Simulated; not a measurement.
# Mn2Cr4O8, r2SCAN: a self-consistent calculation at fixed positions

Program: an electronic-structure code (development build), plane waves with its own PAW datasets. The cell is strained, with displaced atoms. It was generated, and needn't be a real material. It carries a charge of +1 e.

## Input

Lengths are in Å, energies in eV and positions fractional. Keys for the starting density, mixing and convergence are left out.

```yaml
crystal:
  lattice:
    - [0.017976, 4.243559, 4.231042]
    - [4.254527, 0.024525, 4.224493]
    - [4.271655, 4.254137, 0.007398]
  atoms:
    - { symbol: Mn, position: [0.991262, 0.004836, 0.021412], spin: 4.5 }
    - { symbol: Mn, position: [0.236525, 0.245012, 0.237441], spin: 4.5 }
    - { symbol: Cr, position: [0.626367, 0.629234, 0.623923], spin: 3.0 }
    - { symbol: Cr, position: [0.139725, 0.616937, 0.641804], spin: 3.0 }
    - { symbol: Cr, position: [0.648594, 0.644103, 0.088048], spin: 3.0 }
    - { symbol: Cr, position: [0.630303, 0.149569, 0.599105], spin: 3.0 }
    - { symbol: O, position: [0.347655, 0.41224, 0.39328] }
    - { symbol: O, position: [0.445417, 0.846756, 0.861166] }
    - { symbol: O, position: [0.391834, 0.357715, 0.826516] }
    - { symbol: O, position: [0.856527, 0.421411, 0.848208] }
    - { symbol: O, position: [0.813426, 0.380925, 0.43209] }
    - { symbol: O, position: [0.88167, 0.843708, 0.872354] }
    - { symbol: O, position: [0.374594, 0.833747, 0.42877] }
    - { symbol: O, position: [0.874405, 0.847952, 0.393994] }
kpoints:
  mp_grid: { grid: [4, 4, 4], shift: [0.5, 0.5, 0.5] }
magnetization:
  spin_polarized: true
scf:
  occupations: { method: fermi_dirac }
hamiltonian:
  pseudopotentials: { kind: paw }
  xc: r2scan
total_charge: 1
basis:
  ecutwfc: 500
```

## Result

- Free energy: -25907.9468 eV per cell, -1850.5676 eV per atom (its zero depends on the PAW datasets)
- Energy extrapolated to zero smearing: -25907.8688 eV per cell
- Valence electrons: 133
- k-points at the start of the run: 32
- Spin: collinear
- Total spin moment of the cell: about 21.0 μB

Electrons near each atom are the smooth valence density's integral over a sphere (radii in Å: Mn 1.40, Cr 1.40, O 0.95). The spheres may overlap, only waves up to 11 Å⁻¹ are summed, and the values aren't ionic charges. The spin moments are the program's own, from other spheres that don't overlap.

| Atom | Electrons | Spin moment, μB |
|---|---|---|
| Mn 1 | 14.41 | 3.65 |
| Mn 2 | 14.14 | 3.96 |
| Cr 3 | 14.26 | 2.29 |
| Cr 4 | 14.22 | 2.27 |
| Cr 5 | 14.03 | 2.27 |
| Cr 6 | 14.12 | 2.21 |
| O 7 | 5.68 | 0.01 |
| O 8 | 5.79 | 0.03 |
| O 9 | 5.82 | 0.03 |
| O 10 | 5.78 | 0.03 |
| O 11 | 5.84 | 0.03 |
| O 12 | 5.78 | 0.03 |
| O 13 | 5.77 | 0.03 |
| O 14 | 5.76 | 0.02 |

Long-wave Fourier components of the smooth valence density, as the integral over the cell of the density times exp(-iG·r), in electrons:

| h k l | d, Å | Re | Im |
|---|---|---|---|
| 1 1 1 | 4.913 | -10.2 | -6.71 |
| 0 0 1 | 4.902 | -7.14 | 9.56 |
| 1 0 0 | 4.885 | -4.92 | 8.49 |
| 0 1 0 | 4.875 | -8.73 | 7.75 |
| 0 1 1 | 4.254 | 0.45 | -3.84 |
| 1 0 1 | 4.237 | 1.59 | -3.07 |
| 1 1 0 | 4.224 | -1.27 | -0.27 |
| 1 1 2 | 3.014 | 20.1 | -7.46 |
| 1 2 1 | 2.998 | 20.7 | 4.04 |
| 1 0 -1 | 2.997 | 22.6 | 6.17 |
| 2 1 1 | 2.996 | 21.3 | 4.35 |
| 1 -1 0 | 2.990 | 21.7 | 0.65 |
| 0 1 -1 | 2.986 | 22.5 | 8.99 |
| 1 2 2 | 2.569 | 23.9 | -22.4 |

A later search on this cell and these settings reached a state 6.5 meV per atom lower, so the state above isn't the ground state.
